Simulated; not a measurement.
# Mg6Dy2, LDA: a self-consistent calculation at fixed positions

Program: an electronic-structure code (development build), plane waves with its own PAW datasets. The cell is a slab in vacuum. It was generated, and needn't be a real material.

## Input

Lengths are in Å, energies in eV and positions fractional. Keys for the starting density, mixing and convergence are left out.

```yaml
crystal:
  lattice:
    - [7.364035, 0.0, 0.0]
    - [0.221377, -5.069535, 0.0]
    - [0.0, 0.0, 15.602718]
  atoms:
    - { symbol: Mg, position: [0.765877, 0.263623, 0.091248] }
    - { symbol: Mg, position: [0.308893, 0.731481, 0.263548] }
    - { symbol: Mg, position: [0.498145, 0.734432, 0.080898] }
    - { symbol: Mg, position: [0.010099, 0.210136, 0.257193] }
    - { symbol: Mg, position: [0.020693, 0.702898, 0.080721] }
    - { symbol: Mg, position: [0.53639, 0.22544, 0.264374] }
    - { symbol: Dy, position: [0.270071, 0.243462, 0.085253] }
    - { symbol: Dy, position: [0.781847, 0.718482, 0.258694] }
kpoints:
  mp_grid: { grid: [3, 4, 1], shift: [0.0, 0.5, 0.0] }
magnetization:
  spin_polarized: false
scf:
  occupations: { method: fermi_dirac }
hamiltonian:
  pseudopotentials: { kind: paw }
  xc: lda
basis:
  ecutwfc: 420
```

## Result

- Free energy: -32180.4249 eV per cell, -4022.5531 eV per atom (its zero depends on the PAW datasets)
- Energy extrapolated to zero smearing: -32179.5346 eV per cell
- Valence electrons: 100
- k-points at the start of the run: 6
- Spin: not polarised

Electrons near each atom are the smooth valence density's integral over a sphere (radii in Å: Mg 1.40, Dy 1.40). The spheres may overlap, only waves up to 11 Å⁻¹ are summed, and the values aren't ionic charges.

| Atom | Electrons |
|---|---|
| Mg 1 | 8.84 |
| Mg 2 | 8.81 |
| Mg 3 | 8.90 |
| Mg 4 | 8.90 |
| Mg 5 | 8.90 |
| Mg 6 | 8.91 |
| Dy 7 | 17.92 |
| Dy 8 | 17.92 |

Long-wave Fourier components of the smooth valence density, as its integral over the cell times exp(-iG·r), in electrons:

| h k l | d, Å | Re | Im |
|---|---|---|---|
| 0 0 1 | 15.603 | 39.0 | -73.8 |
| 0 0 2 | 7.801 | -23.5 | -34.5 |
| 1 0 0 | 7.357 | -0.98 | 0.57 |
| 1 0 1 | 6.654 | 4.97 | -8.84 |
| 1 0 -1 | 6.654 | -6.44 | -9.27 |
| 1 0 2 | 5.352 | -9.77 | -14.7 |
| 1 0 -2 | 5.352 | 7.34 | -15.1 |
| 0 0 3 | 5.201 | 6.84 | -0.71 |
| 0 1 0 | 5.069 | -4.21 | -0.39 |
| 0 1 1 | 4.821 | -0.11 | -4.42 |
| 0 1 -1 | 4.821 | -5.74 | -9.28 |
| 1 1 0 | 4.262 | -13.1 | -2.15 |
| 0 1 2 | 4.251 | -9.16 | -6.72 |
| 0 1 -2 | 4.251 | 7.23 | -12.2 |

This state isn't known to be the ground state.
